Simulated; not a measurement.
# PrHg, PBE: a self-consistent calculation at fixed positions

Program: an electronic-structure code (development build), plane waves with its own PAW datasets. The cell matches entry 1523854 of the Crystallography Open Database, at 1.017 times its volume per atom.

## Input

Lengths are in Å, energies in eV and positions fractional. Keys for the starting density, mixing and convergence are left out.

```yaml
crystal:
  lattice:
    - [3.820654, 0.0, 0.0]
    - [0.0, 3.820654, 0.0]
    - [0.0, 0.0, 3.820654]
  atoms:
    - { symbol: Pr, position: [0.5, 0.5, 0.5] }
    - { symbol: Hg, position: [0.0, 0.0, 0.0] }
kpoints:
  mp_grid: { grid: [5, 5, 5], shift: [0.5, 0.5, 0.5] }
magnetization:
  spin_polarized: false
scf:
  occupations: { method: fermi_dirac }
  lower_state_search: "off"
hamiltonian:
  pseudopotentials: { kind: paw }
  xc: pbe
basis:
  ecutwfc: 420
```

## Result

- Free energy: -20748.3019 eV per cell, -10374.1509 eV per atom (its zero depends on the PAW datasets)
- Energy extrapolated to zero smearing: -20748.0434 eV per cell
- Valence electrons: 33
- k-points at the start of the run: 10
- Spin: not polarised

Electrons near each atom are the smooth valence density's integral over a sphere (radii in Å: Pr 1.40, Hg 1.40). The spheres may overlap, only waves up to 11 Å⁻¹ are summed, and the values aren't ionic charges.

| Atom | Electrons |
|---|---|
| Pr 1 | 10.40 |
| Hg 2 | 18.66 |

Long-wave Fourier components of the smooth valence density, as its integral over the cell times exp(-iG·r), in electrons:

| h k l | d, Å | Re | Im |
|---|---|---|---|
| 0 0 1 | 3.821 | 7.39 | 0.00 |
| 0 1 0 | 3.821 | 7.39 | 0.00 |
| 1 0 0 | 3.821 | 7.39 | 0.00 |
| 0 1 1 | 2.702 | 16.1 | 0.00 |
| 0 1 -1 | 2.702 | 16.1 | 0.00 |
| 1 0 1 | 2.702 | 16.1 | 0.00 |
| 1 0 -1 | 2.702 | 16.1 | 0.00 |
| 1 1 0 | 2.702 | 16.1 | 0.00 |
| 1 -1 0 | 2.702 | 16.1 | 0.00 |
| 1 1 1 | 2.206 | 5.58 | 0.00 |
| 1 1 -1 | 2.206 | 5.58 | 0.00 |
| 1 -1 1 | 2.206 | 5.58 | 0.00 |
| 1 -1 -1 | 2.206 | 5.58 | 0.00 |
| 0 0 2 | 1.910 | 9.26 | 0.00 |

This state isn't known to be the ground state.
